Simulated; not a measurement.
# Re8B8, PBE: a self-consistent calculation at fixed positions

Program: an electronic-structure code (development build), plane waves with its own PAW datasets. The cell matches entry 1511506 of the Crystallography Open Database, at 1.007 times its volume per atom.

## Input

Lengths are in Å, energies in eV and positions fractional. Keys for the starting density, mixing and convergence are left out.

```yaml
crystal:
  lattice:
    - [0.0, 0.0, 4.210882]
    - [5.30545, -5.30545, 2.105441]
    - [5.30545, 5.30545, -2.105441]
  atoms:
    - { symbol: Re, position: [0.0031, 0.6219, 0.3781] }
    - { symbol: Re, position: [0.625, 0.1219, 0.6219] }
    - { symbol: Re, position: [0.7469, 0.8781, 0.1219] }
    - { symbol: Re, position: [0.625, 0.3781, 0.8781] }
    - { symbol: Re, position: [0.9969, 0.3781, 0.6219] }
    - { symbol: Re, position: [0.375, 0.6219, 0.1219] }
    - { symbol: Re, position: [0.2531, 0.1219, 0.8781] }
    - { symbol: Re, position: [0.375, 0.8781, 0.3781] }
    - { symbol: B, position: [0.576, 0.568, 0.432] }
    - { symbol: B, position: [0.144, 0.068, 0.568] }
    - { symbol: B, position: [0.212, 0.932, 0.068] }
    - { symbol: B, position: [0.144, 0.432, 0.932] }
    - { symbol: B, position: [0.424, 0.432, 0.568] }
    - { symbol: B, position: [0.856, 0.568, 0.068] }
    - { symbol: B, position: [0.788, 0.068, 0.932] }
    - { symbol: B, position: [0.856, 0.932, 0.432] }
kpoints:
  mp_grid: { grid: [5, 3, 3], shift: [0.5, 0.5, 0.5] }
magnetization:
  spin_polarized: false
scf:
  occupations: { method: fermi_dirac }
  lower_state_search: "off"
hamiltonian:
  pseudopotentials: { kind: paw }
  xc: pbe
basis:
  ecutwfc: 420
```

## Result

- Free energy: -88190.0882 eV per cell, -5511.8805 eV per atom (its zero depends on the PAW datasets)
- Energy extrapolated to zero smearing: -88189.9558 eV per cell
- Valence electrons: 144
- k-points at the start of the run: 16
- Spin: not polarised

Electrons near each atom are the smooth valence density's integral over a sphere (radii in Å: Re 1.40, B 1.15). The spheres may overlap, only waves up to 11 Å⁻¹ are summed, and the values aren't ionic charges.

| Atom | Electrons |
|---|---|
| Re 1 | 13.91 |
| Re 2 | 13.91 |
| Re 3 | 13.91 |
| Re 4 | 13.91 |
| Re 5 | 13.91 |
| Re 6 | 13.91 |
| Re 7 | 13.91 |
| Re 8 | 13.91 |
| B 9 | 3.17 |
| B 10 | 3.17 |
| B 11 | 3.17 |
| B 12 | 3.17 |
| B 13 | 3.17 |
| B 14 | 3.17 |
| B 15 | 3.17 |
| B 16 | 3.17 |

Long-wave Fourier components of the smooth valence density, as its integral over the cell times exp(-iG·r), in electrons:

| h k l | d, Å | Re | Im |
|---|---|---|---|
| 0 1 1 | 5.306 | 49.8 | 0.00 |
| 0 1 -1 | 5.306 | -49.8 | 0.00 |
| 1 0 0 | 3.914 | -6.79 | 0.00 |
| 1 0 -1 | 3.914 | -6.80 | 0.00 |
| 1 1 0 | 3.914 | -6.80 | 0.00 |
| 1 1 -1 | 3.914 | 6.79 | 0.00 |
| 0 0 2 | 3.752 | 12.5 | 0.00 |
| 0 2 0 | 3.752 | 12.5 | 0.00 |
| 1 0 1 | 3.150 | -13.5 | 0.00 |
| 1 1 1 | 3.150 | 13.5 | 0.00 |
| 1 -1 0 | 3.150 | -13.5 | 0.00 |
| 1 -1 -1 | 3.150 | 13.5 | 0.00 |
| 1 0 -2 | 3.150 | -13.5 | 0.00 |
| 1 1 -2 | 3.150 | -13.5 | 0.00 |

This state isn't known to be the ground state.
